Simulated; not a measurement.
# Cd2Br4, r2SCAN: a self-consistent calculation at fixed positions

Program: an electronic-structure code (development build), plane waves with its own PAW datasets. The cell is a known structure type with other elements put in, at an estimated volume, with no exact symmetry. It was generated, and needn't be a real material.

## Input

Lengths are in Å, energies in eV and positions fractional. Keys for the starting density, mixing and convergence are left out.

```yaml
crystal:
  lattice:
    - [5.8776575, 3.32356321, 0.09034872]
    - [-2.01659074, 3.42293352, -0.01691384]
    - [2.04371689, 1.12587141, 6.44809491]
  atoms:
    - { symbol: Cd, position: [0.995407, 0.011538, 0.99023] }
    - { symbol: Cd, position: [0.529881, 0.495276, 0.997518] }
    - { symbol: Br, position: [0.255626, 0.518246, 0.73347] }
    - { symbol: Br, position: [0.732359, 0.015194, 0.761677] }
    - { symbol: Br, position: [0.24035, 0.00471, 0.268846] }
    - { symbol: Br, position: [0.743199, 0.508384, 0.265059] }
kpoints:
  mp_grid: { grid: [3, 5, 3], shift: [0.5, 0.5, 0.5] }
magnetization:
  spin_polarized: false
scf:
  occupations: { method: fermi_dirac }
  lower_state_search: "off"
hamiltonian:
  pseudopotentials: { kind: paw }
  xc: r2scan
basis:
  ecutwfc: 500
```

## Result

- Free energy: -27713.7859 eV per cell, -4618.9643 eV per atom (its zero depends on the PAW datasets)
- Energy extrapolated to zero smearing: -27713.7859 eV per cell
- Valence electrons: 68
- k-points at the start of the run: 23
- Spin: not polarised

Electrons near each atom are the smooth valence density's integral over a sphere (radii in Å: Cd 1.40, Br 1.40). The spheres may overlap, only waves up to 11 Å⁻¹ are summed, and the values aren't ionic charges.

| Atom | Electrons |
|---|---|
| Cd 1 | 18.50 |
| Cd 2 | 18.59 |
| Br 3 | 6.07 |
| Br 4 | 6.15 |
| Br 5 | 6.05 |
| Br 6 | 6.09 |

Long-wave Fourier components of the smooth valence density, as its integral over the cell times exp(-iG·r), in electrons:

| h k l | d, Å | Re | Im |
|---|---|---|---|
| 0 0 1 | 6.416 | 34.4 | 1.32 |
| 1 0 0 | 6.318 | -0.42 | 3.71 |
| 1 0 1 | 5.595 | 0.18 | 4.77 |
| 0 1 0 | 3.972 | -0.02 | -1.42 |
| 1 0 -1 | 3.871 | 0.21 | 4.13 |
| 0 1 -1 | 3.389 | 0.38 | -2.20 |
| 1 -1 0 | 3.384 | 28.0 | -1.71 |
| 1 0 2 | 3.382 | -0.61 | 4.40 |
| 0 1 1 | 3.365 | 0.55 | -0.88 |
| 1 1 0 | 3.342 | 28.9 | -2.91 |
| 2 0 1 | 3.339 | 28.2 | -3.29 |
| 1 -1 1 | 3.269 | 14.6 | -1.51 |
| 1 1 1 | 3.210 | 15.0 | -0.78 |
| 0 0 2 | 3.208 | 15.2 | 3.34 |

This state isn't known to be the ground state.
